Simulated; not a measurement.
# CH3, r2SCAN: a self-consistent calculation at fixed positions

Program: an electronic-structure code (development build), plane waves with its own PAW datasets. The system is an isolated atom, molecule or cluster in a periodic box.

## Input

Lengths are in Å, energies in eV and positions fractional. Keys for the starting density, mixing and convergence are left out.

```yaml
crystal:
  lattice:
    - [7.777034, 0.0, 0.0]
    - [0.0, 9.200586, 0.0]
    - [0.0, 0.0, 9.619751]
  atoms:
    - { symbol: C, position: [0.468182711, 0.507975908, 0.48154592], spin: 1.0 }
    - { symbol: H, position: [0.531817289, 0.596137762, 0.412155714] }
    - { symbol: H, position: [0.510642112, 0.522620013, 0.587844286] }
    - { symbol: H, position: [0.499594098, 0.403862238, 0.448473001] }
kpoints:
  mp_grid: { grid: [1, 1, 1], shift: [0.0, 0.0, 0.0] }
magnetization:
  spin_polarized: true
scf:
  occupations: { method: gaussian, width: 0.0422 }
hamiltonian:
  pseudopotentials: { kind: paw }
  xc: r2scan
basis:
  ecutwfc: 500
```

## Result

- Free energy: -297.9905 eV per cell, -74.4976 eV per atom (its zero depends on the PAW datasets)
- Energy extrapolated to zero smearing: -297.9905 eV per cell
- Valence electrons: 7
- k-points at the start of the run: 1
- Spin: collinear
- Total spin moment of the cell: about 1.0 μB

Electrons near each atom are the smooth valence density's integral over a sphere (radii in Å: C 1.06, H 0.66). The spheres may overlap, only waves up to 11 Å⁻¹ are summed, and the values aren't ionic charges. The spin moments are the program's own, from other spheres that don't overlap.

| Atom | Electrons | Spin moment, μB |
|---|---|---|
| C 1 | 4.18 | 0.17 |
| H 2 | 0.79 | 0.00 |
| H 3 | 0.88 | 0.00 |
| H 4 | 0.94 | 0.00 |

Long-wave Fourier components of the smooth valence density, as its integral over the cell times exp(-iG·r), in electrons:

| h k l | d, Å | Re | Im |
|---|---|---|---|
| 0 0 1 | 9.620 | -6.32 | -0.74 |
| 0 1 0 | 9.201 | -6.30 | 0.34 |
| 1 0 0 | 7.777 | -6.36 | -0.56 |
| 0 1 1 | 6.649 | 5.75 | 0.34 |
| 0 1 -1 | 6.649 | 5.64 | -0.84 |
| 1 0 1 | 6.048 | 5.71 | 1.21 |
| 1 0 -1 | 6.048 | 5.77 | -0.13 |
| 1 1 0 | 5.939 | 5.67 | 0.25 |
| 1 -1 0 | 5.939 | 5.79 | 0.83 |
| 1 1 1 | 5.054 | -5.15 | -0.79 |
| 1 1 -1 | 5.054 | -5.12 | 0.20 |
| 1 -1 1 | 5.054 | -5.15 | -1.31 |
| 1 -1 -1 | 5.054 | -5.32 | -0.17 |
| 0 0 2 | 4.810 | 4.62 | 1.23 |

This state isn't known to be the ground state.
